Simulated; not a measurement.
# Rh4Ge4, PBE +U with spin-orbit coupling: a self-consistent calculation at fixed positions

Program: an electronic-structure code (development build), plane waves with its own PAW datasets. The cell is a known structure type with other elements put in, at an estimated volume. It was generated, and needn't be a real material.

## Input

Lengths are in Å, energies in eV and positions fractional. Keys for the starting density, mixing and convergence are left out.

```yaml
crystal:
  lattice:
    - [6.222191, 0.0, 0.0]
    - [0.0, 5.558464, 0.0]
    - [0.0, 0.0, 3.457323]
  atoms:
    - { symbol: Rh, position: [0.192, 0.01, 0.25], spin: 1, spin_axis: [0.0, 0.0, 1.0] }
    - { symbol: Rh, position: [0.808, 0.99, 0.75], spin: 1, spin_axis: [0.0, 0.0, 1.0] }
    - { symbol: Rh, position: [0.692, 0.49, 0.75], spin: 1, spin_axis: [0.0, 0.0, 1.0] }
    - { symbol: Rh, position: [0.308, 0.51, 0.25], spin: 1, spin_axis: [0.0, 0.0, 1.0] }
    - { symbol: Ge, position: [0.59, 0.185, 0.25] }
    - { symbol: Ge, position: [0.41, 0.815, 0.75] }
    - { symbol: Ge, position: [0.09, 0.315, 0.75] }
    - { symbol: Ge, position: [0.91, 0.685, 0.25] }
kpoints:
  mp_grid: { grid: [3, 3, 5], shift: [0.0, 0.0, 0.5] }
magnetization:
  noncollinear: true
  spin_orbit: true
scf:
  occupations: { method: fermi_dirac }
hamiltonian:
  pseudopotentials: { kind: paw_fr }
  xc: pbe
  hubbard:
    projectors: all-electron-ortho-atomic
    sites: [{ species: Rh, l: d, u_eff: 2.39 }]
basis:
  ecutwfc: 420
```

## Result

- Free energy: -42797.0172 eV per cell, -5349.6271 eV per atom (its zero depends on the PAW datasets)
- Energy extrapolated to zero smearing: -42796.9600 eV per cell
- Valence electrons: 124
- k-points at the start of the run: 12
- Spin: spinor wavefunctions, with every site's spin moment under 0.01 μB

Electrons near each atom are the smooth valence density's integral over a sphere (radii in Å: Rh 1.40, Ge 1.40). The spheres may overlap, only waves up to 11 Å⁻¹ are summed, and the values aren't ionic charges.

| Atom | Electrons |
|---|---|
| Rh 1 | 16.64 |
| Rh 2 | 16.64 |
| Rh 3 | 16.64 |
| Rh 4 | 16.64 |
| Ge 5 | 13.29 |
| Ge 6 | 13.29 |
| Ge 7 | 13.29 |
| Ge 8 | 13.29 |

Eigenvalues of the Hubbard occupation matrices (spin and orbital together):

- Rh 1 4d: 0.78 0.78 0.81 0.81 0.83 0.83 0.91 0.91 0.93 0.93
- Rh 2 4d: 0.78 0.78 0.81 0.81 0.83 0.83 0.91 0.91 0.93 0.93
- Rh 3 4d: 0.78 0.78 0.81 0.81 0.83 0.83 0.91 0.91 0.93 0.93
- Rh 4 4d: 0.78 0.78 0.81 0.81 0.83 0.83 0.91 0.91 0.93 0.93

Long-wave Fourier components of the smooth valence density, as its integral over the cell times exp(-iG·r), in electrons:

| h k l | d, Å | Re | Im |
|---|---|---|---|
| 1 1 0 | 4.145 | 3.79 | 0.00 |
| 1 -1 0 | 4.145 | 3.79 | 0.00 |
| 2 0 0 | 3.111 | -16.4 | 0.00 |
| 1 0 1 | 3.022 | -19.7 | 0.00 |
| 1 0 -1 | 3.022 | 19.7 | 0.00 |
| 0 2 0 | 2.779 | 14.7 | 0.00 |
| 2 1 0 | 2.715 | -31.7 | 0.00 |
| 2 -1 0 | 2.715 | 31.7 | 0.00 |
| 1 1 1 | 2.655 | 26.8 | 0.00 |
| 1 1 -1 | 2.655 | -26.8 | 0.00 |
| 1 -1 1 | 2.655 | -26.8 | 0.00 |
| 1 -1 -1 | 2.655 | 26.8 | 0.00 |
| 1 2 0 | 2.538 | 9.31 | 0.00 |
| 1 -2 0 | 2.538 | -9.31 | 0.00 |

This state isn't known to be the ground state.
